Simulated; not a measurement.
# Mg4Ni4Ge3, PBE: a self-consistent calculation at fixed positions

Program: an electronic-structure code (development build), plane waves with its own PAW datasets. The cell is a crystal's, with a point defect. It was generated, and needn't be a real material.

## Input

Lengths are in Å, energies in eV and positions fractional. Keys for the starting density, mixing and convergence are left out.

```yaml
crystal:
  lattice:
    - [6.60367, -0.009385, 0.043511]
    - [-0.005902, 4.213542, 0.029761]
    - [0.046659, 0.050747, 6.97604]
  atoms:
    - { symbol: Mg, position: [0.037135, 0.162791, 0.704165] }
    - { symbol: Mg, position: [0.522386, 0.742524, 0.216112] }
    - { symbol: Mg, position: [0.490195, 0.240139, 0.785001] }
    - { symbol: Mg, position: [0.988366, 0.726144, 0.295739] }
    - { symbol: Ni, position: [0.327854, 0.29059, 0.435307] }
    - { symbol: Ni, position: [0.139027, 0.755522, 0.927262] }
    - { symbol: Ni, position: [0.860972, 0.280996, 0.042485] }
    - { symbol: Ni, position: [0.653888, 0.751295, 0.542833] }
    - { symbol: Ge, position: [0.217774, 0.212606, 0.127566] }
    - { symbol: Ge, position: [0.699818, 0.313524, 0.381387] }
    - { symbol: Ge, position: [0.814618, 0.75473, 0.886269] }
kpoints:
  mp_grid: { grid: [3, 4, 3], shift: [0.0, 0.0, 0.0] }
magnetization:
  spin_polarized: false
scf:
  occupations: { method: fermi_dirac }
  lower_state_search: "off"
hamiltonian:
  pseudopotentials: { kind: paw }
  xc: pbe
basis:
  ecutwfc: 420
```

## Result

- Free energy: -43939.6884 eV per cell, -3994.5171 eV per atom (its zero depends on the PAW datasets)
- Energy extrapolated to zero smearing: -43939.5997 eV per cell
- Valence electrons: 154
- k-points at the start of the run: 19
- Spin: not polarised

Electrons near each atom are the smooth valence density's integral over a sphere (radii in Å: Mg 1.40, Ni 1.38, Ge 1.40). The spheres may overlap, only waves up to 11 Å⁻¹ are summed, and the values aren't ionic charges.

| Atom | Electrons |
|---|---|
| Mg 1 | 9.07 |
| Mg 2 | 9.06 |
| Mg 3 | 8.84 |
| Mg 4 | 8.96 |
| Ni 5 | 17.57 |
| Ni 6 | 17.76 |
| Ni 7 | 17.79 |
| Ni 8 | 17.70 |
| Ge 9 | 13.09 |
| Ge 10 | 13.25 |
| Ge 11 | 13.29 |

Long-wave Fourier components of the smooth valence density, as its integral over the cell times exp(-iG·r), in electrons:

| h k l | d, Å | Re | Im |
|---|---|---|---|
| 0 0 1 | 6.975 | 7.57 | -8.75 |
| 1 0 0 | 6.603 | 7.65 | 9.61 |
| 1 0 1 | 4.827 | 30.4 | -0.46 |
| 1 0 -1 | 4.764 | 38.5 | -12.5 |
| 0 1 0 | 4.213 | -4.57 | -8.22 |
| 0 1 1 | 3.630 | -7.34 | 15.3 |
| 0 1 -1 | 3.584 | 17.8 | -3.70 |
| 1 -1 0 | 3.557 | 21.1 | -11.3 |
| 1 1 0 | 3.547 | -11.7 | -1.51 |
| 0 0 2 | 3.487 | 19.5 | 17.7 |
| 2 0 0 | 3.302 | -14.4 | -7.48 |
| 1 1 1 | 3.187 | 10.2 | -2.11 |
| 1 -1 -1 | 3.175 | -28.7 | -8.82 |
| 1 -1 1 | 3.162 | -23.8 | 0.04 |

This state isn't known to be the ground state.
